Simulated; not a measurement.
# Ge4Ce2, r2SCAN: a self-consistent calculation at fixed positions

Program: an electronic-structure code (development build), plane waves with its own PAW datasets. The cell matches entry 1529991 of the Crystallography Open Database, at 1.046 times its volume per atom.

## Input

Lengths are in Å, energies in eV and positions fractional. Keys for the starting density, mixing and convergence are left out.

```yaml
crystal:
  lattice:
    - [0.0, 4.273841, 0.0]
    - [4.273841, 0.0, 0.0]
    - [2.136921, 2.136921, -7.198529]
  atoms:
    - { symbol: Ge, position: [0.415, 0.415, 0.17] }
    - { symbol: Ge, position: [0.165, 0.665, 0.67] }
    - { symbol: Ge, position: [0.335, 0.835, 0.33] }
    - { symbol: Ge, position: [0.585, 0.585, 0.83] }
    - { symbol: Ce, position: [0.0, 0.0, 0.0] }
    - { symbol: Ce, position: [0.75, 0.25, 0.5] }
kpoints:
  mp_grid: { grid: [5, 5, 3], shift: [0.5, 0.5, 0.5] }
magnetization:
  spin_polarized: false
scf:
  occupations: { method: fermi_dirac }
  lower_state_search: "off"
hamiltonian:
  pseudopotentials: { kind: paw }
  xc: r2scan
basis:
  ecutwfc: 500
```

## Result

- Free energy: -30394.6131 eV per cell, -5065.7689 eV per atom (its zero depends on the PAW datasets)
- Energy extrapolated to zero smearing: -30394.4382 eV per cell
- Valence electrons: 80
- k-points at the start of the run: 24
- Spin: not polarised

Electrons near each atom are the smooth valence density's integral over a sphere (radii in Å: Ge 1.40, Ce 1.40). The spheres may overlap, only waves up to 11 Å⁻¹ are summed, and the values aren't ionic charges.

| Atom | Electrons |
|---|---|
| Ge 1 | 13.30 |
| Ge 2 | 13.30 |
| Ge 3 | 13.30 |
| Ge 4 | 13.30 |
| Ce 5 | 9.27 |
| Ce 6 | 9.27 |

Long-wave Fourier components of the smooth valence density, as its integral over the cell times exp(-iG·r), in electrons:

| h k l | d, Å | Re | Im |
|---|---|---|---|
| 0 1 1 | 4.097 | -12.5 | -12.5 |
| 1 0 1 | 4.097 | -12.5 | 12.5 |
| 0 1 0 | 4.097 | -12.5 | 12.5 |
| 1 0 0 | 4.097 | -12.5 | -12.5 |
| 0 0 2 | 3.599 | -11.1 | 0.00 |
| 0 1 2 | 3.192 | 5.58 | -5.58 |
| 0 1 -1 | 3.192 | 5.58 | 5.58 |
| 1 0 2 | 3.192 | 5.58 | 5.58 |
| 1 0 -1 | 3.192 | 5.58 | -5.58 |
| 1 1 2 | 2.787 | 25.7 | 0.00 |
| 1 -1 1 | 2.787 | 25.7 | 0.00 |
| 1 -1 -1 | 2.787 | 25.7 | 0.00 |
| 1 1 0 | 2.787 | 25.7 | 0.00 |
| 0 1 3 | 2.388 | 17.7 | 17.7 |

This state isn't known to be the ground state.
